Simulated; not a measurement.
# GeMn3, RPBE: a self-consistent calculation at fixed positions

Program: an electronic-structure code (development build), plane waves with its own PAW datasets. The cell matches entry 1533527 of the Crystallography Open Database, at 0.996 times its volume per atom.

## Input

Lengths are in Å, energies in eV and positions fractional. Keys for the starting density, mixing and convergence are left out.

```yaml
crystal:
  lattice:
    - [3.796214, 0.0, 0.0]
    - [0.0, 3.796214, 0.0]
    - [0.0, 0.0, 3.796214]
  atoms:
    - { symbol: Ge, position: [0.0, 0.0, 0.0] }
    - { symbol: Mn, position: [0.0, 0.5, 0.5] }
    - { symbol: Mn, position: [0.5, 0.0, 0.5] }
    - { symbol: Mn, position: [0.5, 0.5, 0.0] }
kpoints:
  mp_grid: { grid: [5, 5, 5], shift: [0.5, 0.5, 0.5] }
magnetization:
  spin_polarized: false
scf:
  occupations: { method: fermi_dirac }
  lower_state_search: "off"
hamiltonian:
  pseudopotentials: { kind: paw }
  xc: rpbe
basis:
  ecutwfc: 420
```

## Result

- Free energy: -16009.7974 eV per cell, -4002.4493 eV per atom (its zero depends on the PAW datasets)
- Energy extrapolated to zero smearing: -16009.5917 eV per cell
- Valence electrons: 59
- k-points at the start of the run: 10
- Spin: not polarised

Electrons near each atom are the smooth valence density's integral over a sphere (radii in Å: Ge 1.40, Mn 1.40). The spheres may overlap, only waves up to 11 Å⁻¹ are summed, and the values aren't ionic charges.

| Atom | Electrons |
|---|---|
| Ge 1 | 13.19 |
| Mn 2 | 14.63 |
| Mn 3 | 14.63 |
| Mn 4 | 14.63 |

Long-wave Fourier components of the smooth valence density, as the integral over the cell of the density times exp(-iG·r), in electrons:

| h k l | d, Å | Re | Im |
|---|---|---|---|
| 0 0 1 | 3.796 | -0.96 | 0.00 |
| 0 1 0 | 3.796 | -0.96 | 0.00 |
| 1 0 0 | 3.796 | -0.96 | 0.00 |
| 0 1 1 | 2.684 | -0.60 | 0.00 |
| 0 1 -1 | 2.684 | -0.60 | 0.00 |
| 1 0 1 | 2.684 | -0.60 | 0.00 |
| 1 0 -1 | 2.684 | -0.60 | 0.00 |
| 1 1 0 | 2.684 | -0.60 | 0.00 |
| 1 -1 0 | 2.684 | -0.60 | 0.00 |
| 1 1 1 | 2.192 | 32.2 | 0.00 |
| 1 1 -1 | 2.192 | 32.2 | 0.00 |
| 1 -1 1 | 2.192 | 32.2 | 0.00 |
| 1 -1 -1 | 2.192 | 32.2 | 0.00 |
| 0 0 2 | 1.898 | 28.1 | 0.00 |

This state isn't known to be the ground state. Spin polarisation was switched off, and a magnetic state may lie much lower.
